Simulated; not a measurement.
# P8Au4Ba2, r2SCAN: a self-consistent calculation at fixed positions

Program: an electronic-structure code (development build), plane waves with its own PAW datasets. The cell is a crystal's, with a point defect. It was generated, and needn't be a real material.

## Input

Lengths are in Å, energies in eV and positions fractional. Keys for the starting density, mixing and convergence are left out.

```yaml
crystal:
  lattice:
    - [-3.329838, 4.503804, 0.146263]
    - [3.376467, 0.394593, 10.899129]
    - [3.414259, 4.565852, 0.1489]
  atoms:
    - { symbol: P, position: [0.305088, 0.593278, 0.928358] }
    - { symbol: Au, position: [0.929536, 0.91543, 0.278739] }
    - { symbol: Au, position: [0.732436, 0.406403, 0.031103] }
    - { symbol: Au, position: [0.055753, 0.098951, 0.724502] }
    - { symbol: Ba, position: [0.156299, 0.244226, 0.129337] }
    - { symbol: Ba, position: [0.886264, 0.744199, 0.88211] }
    - { symbol: P, position: [0.148577, 0.587337, 0.397638] }
    - { symbol: P, position: [0.467773, 0.603765, 0.506077] }
    - { symbol: P, position: [0.482883, 0.900652, 0.45608] }
    - { symbol: P, position: [0.375972, 0.906417, 0.129057] }
    - { symbol: Au, position: [0.862036, 0.398097, 0.631356] }
    - { symbol: P, position: [0.515316, 0.407887, 0.506054] }
    - { symbol: P, position: [0.493397, 0.075911, 0.519844] }
    - { symbol: P, position: [0.62149, 0.085734, 0.871075] }
kpoints:
  mp_grid: { grid: [4, 2, 4], shift: [0.5, 0.5, 0.0] }
magnetization:
  spin_polarized: false
scf:
  occupations: { method: fermi_dirac }
  lower_state_search: "off"
hamiltonian:
  pseudopotentials: { kind: paw }
  xc: r2scan
basis:
  ecutwfc: 500
```

## Result

- Free energy: -70658.5579 eV per cell, -5047.0399 eV per atom (its zero depends on the PAW datasets)
- Energy extrapolated to zero smearing: -70658.4805 eV per cell
- Valence electrons: 136
- k-points at the start of the run: 16
- Spin: not polarised

Electrons near each atom are the smooth valence density's integral over a sphere (radii in Å: P 1.39, Au 1.40, Ba 1.40). The spheres may overlap, only waves up to 11 Å⁻¹ are summed, and the values aren't ionic charges.

| Atom | Electrons |
|---|---|
| P 1 | 4.39 |
| Au 2 | 17.96 |
| Au 3 | 18.15 |
| Au 4 | 17.98 |
| Ba 5 | 7.32 |
| Ba 6 | 7.32 |
| P 7 | 4.69 |
| P 8 | 4.83 |
| P 9 | 5.00 |
| P 10 | 4.81 |
| Au 11 | 18.33 |
| P 12 | 4.60 |
| P 13 | 4.72 |
| P 14 | 4.71 |

Long-wave Fourier components of the smooth valence density, as its integral over the cell times exp(-iG·r), in electrons:

| h k l | d, Å | Re | Im |
|---|---|---|---|
| 0 1 0 | 10.880 | 1.02 | -16.4 |
| 0 2 0 | 5.440 | 22.3 | 22.1 |
| 0 1 1 | 5.343 | 11.7 | -10.1 |
| 1 0 0 | 5.253 | 28.3 | 21.1 |
| 0 0 1 | 5.244 | 0.21 | 7.55 |
| 1 -1 0 | 5.159 | 5.87 | -11.2 |
| 1 0 1 | 4.527 | -4.23 | 13.5 |
| 0 2 1 | 4.446 | 13.5 | 2.51 |
| 1 1 0 | 4.394 | 18.3 | -21.2 |
| 1 1 1 | 4.281 | 26.1 | -1.05 |
| 0 1 -1 | 4.280 | -21.5 | 5.40 |
| 1 -2 0 | 4.233 | 36.2 | 4.40 |
| 1 -1 1 | 4.085 | 0.61 | -19.1 |
| 0 3 0 | 3.627 | 3.92 | -20.8 |

This state isn't known to be the ground state.
